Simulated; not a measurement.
# BaS2Ag2, PBE: a self-consistent calculation at fixed positions

Program: an electronic-structure code (development build), plane waves with its own PAW datasets. The cell is a crystal's, with a point defect. It was generated, and needn't be a real material.

## Input

Lengths are in Å, energies in eV and positions fractional. Keys for the starting density, mixing and convergence are left out.

```yaml
crystal:
  lattice:
    - [4.354224, -0.018585, -0.064514]
    - [-2.193207, 3.728374, -0.020303]
    - [-0.105816, -0.099547, 7.161101]
  atoms:
    - { symbol: Ba, position: [0.051565, 0.04676, 0.013218] }
    - { symbol: S, position: [0.342951, 0.721148, 0.615] }
    - { symbol: Ag, position: [0.564743, 0.24818, 0.368875] }
    - { symbol: Ag, position: [0.313147, 0.632501, 0.245244] }
    - { symbol: S, position: [0.66309, 0.317484, 0.753054] }
kpoints:
  mp_grid: { grid: [5, 5, 3], shift: [0.0, 0.0, 0.5] }
magnetization:
  spin_polarized: false
scf:
  occupations: { method: fermi_dirac, width: 0.0458 }
  lower_state_search: "off"
hamiltonian:
  pseudopotentials: { kind: paw }
  xc: pbe
basis:
  ecutwfc: 420
```

## Result

- Free energy: -22933.6878 eV per cell, -4586.7376 eV per atom (its zero depends on the PAW datasets)
- Energy extrapolated to zero smearing: -22933.6792 eV per cell
- Valence electrons: 60
- k-points at the start of the run: 38
- Spin: not polarised

Electrons near each atom are the smooth valence density's integral over a sphere (radii in Å: Ba 1.40, S 1.32, Ag 1.40). The spheres may overlap, only waves up to 11 Å⁻¹ are summed, and the values aren't ionic charges.

| Atom | Electrons |
|---|---|
| Ba 1 | 7.48 |
| S 2 | 5.10 |
| Ag 3 | 18.17 |
| Ag 4 | 18.31 |
| S 5 | 5.21 |

Long-wave Fourier components of the smooth valence density, as the integral over the cell of the density times exp(-iG·r), in electrons:

| h k l | d, Å | Re | Im |
|---|---|---|---|
| 0 0 1 | 7.157 | -7.21 | -22.4 |
| 1 -1 0 | 3.772 | -11.7 | -0.80 |
| 1 0 0 | 3.741 | -18.0 | -8.98 |
| 0 1 0 | 3.718 | -7.02 | -4.98 |
| 0 0 2 | 3.578 | -13.7 | 9.24 |
| 1 0 -1 | 3.371 | 23.1 | -14.8 |
| 1 -1 -1 | 3.353 | 4.92 | 0.80 |
| 0 1 -1 | 3.338 | 3.08 | -1.16 |
| 1 -1 1 | 3.321 | 13.4 | 13.3 |
| 1 0 1 | 3.263 | 3.57 | 7.97 |
| 0 1 1 | 3.262 | 4.47 | 12.9 |
| 1 0 -2 | 2.639 | 15.6 | 17.0 |
| 0 1 -2 | 2.615 | -2.90 | -6.62 |
| 1 -1 -2 | 2.611 | -3.73 | -4.29 |

This state isn't known to be the ground state.
